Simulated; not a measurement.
# Tb2As2, PBE: a self-consistent calculation at fixed positions

Program: an electronic-structure code (development build), plane waves with its own PAW datasets. The cell matches entry 1008992 of the Crystallography Open Database, at 1.046 times its volume per atom.

## Input

Lengths are in Å, energies in eV and positions fractional. Keys for the starting density, mixing and convergence are left out.

```yaml
crystal:
  lattice:
    - [0.0, 5.91276379, 5.91276379]
    - [2.9563819, 0.0, 2.9563819]
    - [2.9563819, 2.9563819, 0.0]
  atoms:
    - { symbol: Tb, position: [0.25, 0.5, 0.5] }
    - { symbol: Tb, position: [0.75, 0.5, 0.5] }
    - { symbol: As, position: [0.0, 0.0, 0.0] }
    - { symbol: As, position: [0.5, 0.0, 0.0] }
kpoints:
  mp_grid: { grid: [3, 5, 5], shift: [0.0, 0.0, 0.0] }
magnetization:
  spin_polarized: true
scf:
  occupations: { method: tetrahedron }
hamiltonian:
  pseudopotentials: { kind: paw }
  xc: pbe
basis:
  ecutwfc: 420
```

## Result

- Free energy: -29605.6994 eV per cell, -7401.4248 eV per atom (its zero depends on the PAW datasets)
- Valence electrons: 68
- k-points at the start of the run: 38 (the crystal's symmetry wasn't imposed)
- Spin: collinear
- Total spin moment of the cell: about 0.0 μB

Electrons near each atom are the smooth valence density's integral over a sphere (radii in Å: Tb 1.40, As 1.40). The spheres may overlap, only waves up to 11 Å⁻¹ are summed, and the values aren't ionic charges. The spin moments are the program's own, from other spheres that don't overlap.

| Atom | Electrons | Spin moment, μB |
|---|---|---|
| Tb 1 | 16.68 | -5.86 |
| Tb 2 | 16.68 | 5.86 |
| As 3 | 14.22 | 0.00 |
| As 4 | 14.22 | 0.00 |

Long-wave Fourier components of the smooth valence density, as its integral over the cell times exp(-iG·r), in electrons:

| h k l | d, Å | Re | Im |
|---|---|---|---|
| 0 0 1 | 3.414 | -3.25 | 0.00 |
| 0 1 0 | 3.414 | -3.25 | 0.00 |
| 2 1 1 | 3.414 | -3.25 | 0.00 |
| 2 0 0 | 3.414 | -3.26 | 0.00 |
| 0 1 1 | 2.956 | 42.8 | 0.00 |
| 2 0 1 | 2.956 | 42.7 | 0.00 |
| 2 1 0 | 2.956 | 42.7 | 0.00 |
| 2 1 2 | 2.091 | 31.0 | 0.00 |
| 0 1 -1 | 2.091 | 31.0 | 0.00 |
| 2 2 1 | 2.091 | 31.0 | 0.00 |
| 2 0 -1 | 2.091 | 31.0 | 0.00 |
| 2 -1 0 | 2.091 | 31.0 | 0.00 |
| 4 1 1 | 2.091 | 31.0 | 0.00 |
| 2 2 2 | 1.783 | -0.45 | 0.00 |

This state isn't known to be the ground state. An open f shell has many self-consistent states, and a run often ends in a higher one.
